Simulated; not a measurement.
# Se2O6Pb2, RPBE: a self-consistent calculation at fixed positions

Program: an electronic-structure code (development build), plane waves with its own PAW datasets. The cell matches entry 1526029 of the Crystallography Open Database, at 1.029 times its volume per atom.

## Input

Lengths are in Å, energies in eV and positions fractional. Keys for the starting density, mixing and convergence are left out.

```yaml
crystal:
  lattice:
    - [6.97585031, 0.0, 0.0]
    - [0.0, 5.53222282, 0.0]
    - [-1.76654576, 0.0, 4.19630206]
  atoms:
    - { symbol: Se, position: [0.3381, 0.75, 0.9247] }
    - { symbol: Se, position: [0.6619, 0.25, 0.0753] }
    - { symbol: O, position: [0.8283, 0.0297, 0.1319] }
    - { symbol: O, position: [0.1717, 0.5297, 0.8681] }
    - { symbol: O, position: [0.1717, 0.9703, 0.8681] }
    - { symbol: O, position: [0.8283, 0.4703, 0.1319] }
    - { symbol: Pb, position: [0.1979, 0.25, 0.3381] }
    - { symbol: Pb, position: [0.8021, 0.75, 0.6619] }
    - { symbol: O, position: [0.6221, 0.25, 0.439] }
    - { symbol: O, position: [0.3779, 0.75, 0.561] }
kpoints:
  mp_grid: { grid: [3, 3, 4], shift: [0.5, 0.0, 0.5] }
magnetization:
  spin_polarized: false
scf:
  occupations: { method: methfessel_paxton, width: 0.1224 }
  lower_state_search: "off"
hamiltonian:
  pseudopotentials: { kind: paw }
  xc: rpbe
basis:
  ecutwfc: 420
```

## Result

- Free energy: -38203.4521 eV per cell, -3820.3452 eV per atom (its zero depends on the PAW datasets)
- Energy extrapolated to zero smearing: -38203.4521 eV per cell
- Valence electrons: 96
- k-points at the start of the run: 12
- Spin: not polarised

Electrons near each atom are the smooth valence density's integral over a sphere (radii in Å: Se 1.40, O 0.95, Pb 1.40). The spheres may overlap, only waves up to 11 Å⁻¹ are summed, and the values aren't ionic charges.

| Atom | Electrons |
|---|---|
| Se 1 | 17.13 |
| Se 2 | 17.13 |
| O 3 | 5.83 |
| O 4 | 5.83 |
| O 5 | 5.83 |
| O 6 | 5.83 |
| Pb 7 | 11.72 |
| Pb 8 | 11.72 |
| O 9 | 5.65 |
| O 10 | 5.65 |

Long-wave Fourier components of the smooth valence density, as its integral over the cell times exp(-iG·r), in electrons:

| h k l | d, Å | Re | Im |
|---|---|---|---|
| 1 0 0 | 6.429 | -4.99 | 0.00 |
| 1 0 -1 | 4.376 | -11.9 | 0.00 |
| 0 0 1 | 4.196 | 16.5 | 0.00 |
| 1 1 0 | 4.194 | 13.7 | 0.00 |
| 1 -1 0 | 4.194 | -13.7 | 0.00 |
| 1 1 -1 | 3.432 | 19.4 | 0.00 |
| 1 -1 -1 | 3.432 | -19.4 | 0.00 |
| 0 1 1 | 3.343 | -30.3 | 0.00 |
| 0 1 -1 | 3.343 | 30.3 | 0.00 |
| 2 0 -1 | 3.227 | -0.23 | 0.00 |
| 2 0 0 | 3.215 | -32.3 | 0.00 |
| 1 0 1 | 3.019 | 9.34 | 0.00 |
| 2 1 -1 | 2.787 | -16.6 | 0.00 |
| 2 -1 -1 | 2.787 | 16.6 | 0.00 |

This state isn't known to be the ground state.
